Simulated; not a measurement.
# SnNbRh, PBE: a self-consistent calculation at fixed positions

Program: an electronic-structure code (development build), plane waves with its own PAW datasets. The cell is a slab in vacuum. It was generated, and needn't be a real material.

## Input

Lengths are in Å, energies in eV and positions fractional. Keys for the starting density, mixing and convergence are left out.

```yaml
crystal:
  lattice:
    - [4.45068, 0.0, 0.0]
    - [2.229884, 3.853583, 0.0]
    - [0.0, 0.0, 19.08535767]
  atoms:
    - { symbol: Sn, position: [0.422896, 0.382238, 0.47928098] }
    - { symbol: Nb, position: [0.06764, 0.049234, 0.4453676] }
    - { symbol: Rh, position: [0.72852, 0.789288, 0.5546324] }
kpoints:
  mp_grid: { grid: [5, 5, 1], shift: [0.5, 0.5, 0.0] }
magnetization:
  spin_polarized: false
scf:
  occupations: { method: fermi_dirac }
  lower_state_search: "off"
hamiltonian:
  pseudopotentials: { kind: paw }
  xc: pbe
efield:
  axis: 3
  dipole_correction: true
basis:
  ecutwfc: 420
```

## Result

- Free energy: -16974.0194 eV per cell, -5658.0065 eV per atom (its zero depends on the PAW datasets)
- Energy extrapolated to zero smearing: -16973.9071 eV per cell
- Valence electrons: 44
- k-points at the start of the run: 13
- Spin: not polarised

Electrons near each atom are the smooth valence density's integral over a sphere (radii in Å: Sn 1.40, Nb 1.40, Rh 1.40). The spheres may overlap, only waves up to 11 Å⁻¹ are summed, and the values aren't ionic charges.

| Atom | Electrons |
|---|---|
| Sn 1 | 12.55 |
| Nb 2 | 11.22 |
| Rh 3 | 15.86 |

Long-wave Fourier components of the smooth valence density, as its integral over the cell times exp(-iG·r), in electrons:

| h k l | d, Å | Re | Im |
|---|---|---|---|
| 0 0 1 | 19.085 | -41.5 | -0.41 |
| 0 0 2 | 9.543 | 34.6 | 0.73 |
| 0 0 3 | 6.362 | -24.9 | -1.00 |
| 0 0 4 | 4.771 | 14.5 | 1.35 |
| 1 1 0 | 3.856 | -3.03 | 5.07 |
| 0 1 0 | 3.854 | 3.88 | 3.12 |
| 1 0 0 | 3.852 | -2.77 | 4.56 |
| 0 0 5 | 3.817 | -4.99 | -1.88 |
| 1 1 1 | 3.780 | 1.59 | -11.8 |
| 1 1 -1 | 3.780 | 3.76 | 1.45 |
| 0 1 1 | 3.777 | -8.99 | -3.20 |
| 0 1 -1 | 3.777 | 2.44 | -2.02 |
| 1 0 1 | 3.776 | -2.85 | -5.94 |
| 1 0 -1 | 3.776 | 8.82 | -2.15 |

This state isn't known to be the ground state.
